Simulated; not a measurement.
# Pt, PBE: a self-consistent calculation at fixed positions

Program: an electronic-structure code (development build), plane waves with its own PAW datasets. The cell is a known structure type with other elements put in, then strained and with its atoms displaced. It was generated, and needn't be a real material.

## Input

Lengths are in Å, energies in eV and positions fractional. Keys for the starting density, mixing and convergence are left out.

```yaml
crystal:
  lattice:
    - [0.052875, 2.020539, 1.980272]
    - [1.96278, 0.008674, 2.024473]
    - [1.960659, 2.062618, 0.010796]
  atoms:
    - { symbol: Pt, position: [0.979447, 0.983374, 0.956896] }
kpoints:
  mp_grid: { grid: [8, 8, 8], shift: [0.0, 0.5, 0.0] }
magnetization:
  spin_polarized: false
scf:
  occupations: { method: fermi_dirac }
  lower_state_search: "off"
hamiltonian:
  pseudopotentials: { kind: paw }
  xc: pbe
basis:
  ecutwfc: 420
```

## Result

- Free energy: -12523.0293 eV per cell, -12523.0293 eV per atom (its zero depends on the PAW datasets)
- Energy extrapolated to zero smearing: -12522.9997 eV per cell
- Valence electrons: 18
- k-points at the start of the run: 256
- Spin: not polarised

Electrons near each atom are the smooth valence density's integral over a sphere (radii in Å: Pt 1.40). The spheres may overlap, only waves up to 11 Å⁻¹ are summed, and the values aren't ionic charges.

| Atom | Electrons |
|---|---|
| Pt 1 | 16.99 |

Long-wave Fourier components of the smooth valence density, as its integral over the cell times exp(-iG·r), in electrons:

| h k l | d, Å | Re | Im |
|---|---|---|---|
| 1 1 1 | 2.325 | 7.04 | 3.89 |
| 0 1 0 | 2.310 | 7.94 | 0.83 |
| 0 0 1 | 2.306 | 7.65 | 2.12 |
| 1 0 0 | 2.242 | 7.58 | 0.98 |
| 1 0 1 | 2.037 | 6.05 | 2.56 |
| 1 1 0 | 1.996 | 6.18 | 1.47 |
| 0 1 1 | 1.934 | 5.59 | 2.20 |
| 0 1 -1 | 1.438 | 2.92 | -0.49 |
| 1 1 2 | 1.421 | 2.03 | 1.99 |
| 2 1 1 | 1.413 | 2.27 | 1.66 |
| 1 2 1 | 1.409 | 2.27 | 1.58 |
| 1 -1 0 | 1.385 | 2.62 | 0.06 |
| 1 0 -1 | 1.370 | 2.49 | -0.36 |
| 1 0 2 | 1.231 | 1.30 | 1.03 |

This state isn't known to be the ground state.
